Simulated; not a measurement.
# Ru, a composed functional: a self-consistent calculation at fixed positions

Program: an electronic-structure code (development build), plane waves with its own PAW datasets. The cell is a known structure type with other elements put in, at an estimated volume. It was generated, and needn't be a real material.

## Input

Lengths are in Å, energies in eV and positions fractional. Keys for the starting density, mixing and convergence are left out.

```yaml
crystal:
  lattice:
    - [-3.450665, 3.450665, 3.450665]
    - [3.450665, -3.450665, 3.450665]
    - [3.450665, 3.450665, -3.450665]
  atoms:
    - { symbol: Ru, position: [0.0, 0.0, 0.0] }
kpoints:
  mp_grid: { grid: [3, 3, 3], shift: [0, 0, 0] }
magnetization:
  spin_polarized: false
scf:
  occupations: { method: fermi_dirac }
hamiltonian:
  pseudopotentials: { kind: paw }
  xc:
    exchange: pbe
    correlation: pbe
    exx: { coeff: 0.485, omega: 0.223 }
basis:
  ecutwfc: 420
```

## Result

The hybrid ran on the mesh above. Its free energy and density were then corrected to a 4×4×4 mesh, by adding the change that a PBE run showed between the two meshes.

- Free energy: -5872.7219 eV per cell, -5872.7219 eV per atom (its zero depends on the PAW datasets)
- Valence electrons: 16
- k-points at the start of the run: 4
- Spin: not polarised

Electrons near each atom are the smooth valence density's integral over a sphere (radii in Å: Ru 1.40). The spheres may overlap, only waves up to 11 Å⁻¹ are summed, and the values aren't ionic charges.

| Atom | Electrons |
|---|---|
| Ru 1 | 14.72 |

Long-wave Fourier components of the smooth valence density, as its integral over the cell times exp(-iG·r), in electrons:

| h k l | d, Å | Re | Im |
|---|---|---|---|
| 0 1 -1 | 4.880 | 13.1 | 0.00 |
| 1 0 0 | 4.880 | 13.1 | 0.00 |
| 0 0 1 | 4.880 | 13.1 | 0.00 |
| 0 1 0 | 4.880 | 13.1 | 0.00 |
| 1 0 -1 | 4.880 | 13.1 | 0.00 |
| 1 -1 0 | 4.880 | 13.1 | 0.00 |
| 1 1 -1 | 3.451 | 11.0 | 0.00 |
| 1 -1 1 | 3.451 | 11.0 | 0.00 |
| 1 -1 -1 | 3.451 | 11.0 | 0.00 |
| 0 1 1 | 2.817 | 9.32 | 0.00 |
| 0 1 -2 | 2.817 | 9.32 | 0.00 |
| 0 2 -1 | 2.817 | 9.32 | 0.00 |
| 1 0 1 | 2.817 | 9.32 | 0.00 |
| 1 0 -2 | 2.817 | 9.32 | 0.00 |

This state isn't known to be the ground state.
